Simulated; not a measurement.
# Cr2S8I2, r2SCAN: a self-consistent calculation at fixed positions

Program: an electronic-structure code (development build), plane waves with its own PAW datasets. The cell is a known structure type with other elements put in, at an estimated volume. It was generated, and needn't be a real material.

## Input

Lengths are in Å, energies in eV and positions fractional. Keys for the starting density, mixing and convergence are left out.

```yaml
crystal:
  lattice:
    - [5.888902, 3.929546, 0.0]
    - [5.888902, -3.929546, 0.0]
    - [0.218232, 0.0, -6.648593]
  atoms:
    - { symbol: Cr, position: [0.5095, 0.4905, 0.0] }
    - { symbol: S, position: [0.8878, 0.3728, 0.8548] }
    - { symbol: S, position: [0.6272, 0.1122, 0.1452] }
    - { symbol: S, position: [0.3656, 0.8468, 0.8066] }
    - { symbol: S, position: [0.1532, 0.6344, 0.1934] }
    - { symbol: S, position: [0.6595, 0.6099, 0.3007] }
    - { symbol: S, position: [0.3901, 0.3405, 0.6993] }
    - { symbol: Cr, position: [0.0, 0.0, 0.0] }
    - { symbol: I, position: [0.5559, 0.0383, 0.8345] }
    - { symbol: I, position: [0.9617, 0.4441, 0.1655] }
    - { symbol: S, position: [0.1251, 0.1419, 0.2993] }
    - { symbol: S, position: [0.8581, 0.8749, 0.7007] }
kpoints:
  mp_grid: { grid: [3, 3, 3], shift: [0.0, 0.0, 0.0] }
magnetization:
  spin_polarized: false
scf:
  occupations: { method: fermi_dirac }
  lower_state_search: "off"
hamiltonian:
  pseudopotentials: { kind: paw }
  xc: r2scan
basis:
  ecutwfc: 500
```

## Result

- Free energy: -29055.6972 eV per cell, -2421.3081 eV per atom (its zero depends on the PAW datasets)
- Energy extrapolated to zero smearing: -29055.4798 eV per cell
- Valence electrons: 110
- k-points at the start of the run: 10
- Spin: not polarised

Electrons near each atom are the smooth valence density's integral over a sphere (radii in Å: Cr 1.40, S 1.32, I 1.40). The spheres may overlap, only waves up to 11 Å⁻¹ are summed, and the values aren't ionic charges.

| Atom | Electrons |
|---|---|
| Cr 1 | 12.93 |
| S 2 | 5.39 |
| S 3 | 5.39 |
| S 4 | 5.39 |
| S 5 | 5.39 |
| S 6 | 5.41 |
| S 7 | 5.41 |
| Cr 8 | 12.93 |
| I 9 | 15.60 |
| I 10 | 15.60 |
| S 11 | 5.42 |
| S 12 | 5.42 |

Long-wave Fourier components of the smooth valence density, as its integral over the cell times exp(-iG·r), in electrons:

| h k l | d, Å | Re | Im |
|---|---|---|---|
| 0 0 1 | 6.649 | 43.7 | 0.00 |
| 0 1 0 | 6.536 | 0.48 | -9.71 |
| 1 0 0 | 6.536 | 0.48 | 9.71 |
| 1 1 0 | 5.886 | 0.43 | 0.00 |
| 0 1 1 | 4.704 | -1.01 | 17.5 |
| 1 0 1 | 4.704 | -1.01 | -17.5 |
| 0 1 -1 | 4.619 | 1.56 | -28.0 |
| 1 0 -1 | 4.619 | 1.56 | 28.0 |
| 1 1 1 | 4.481 | -0.90 | 0.00 |
| 1 1 -1 | 4.337 | 26.4 | 0.00 |
| 1 -1 0 | 3.929 | -2.32 | 1.42 |
| 1 2 0 | 3.511 | -0.98 | 19.9 |
| 2 1 0 | 3.511 | -0.98 | -19.9 |
| 1 -1 1 | 3.383 | -0.71 | 1.06 |

This state isn't known to be the ground state.
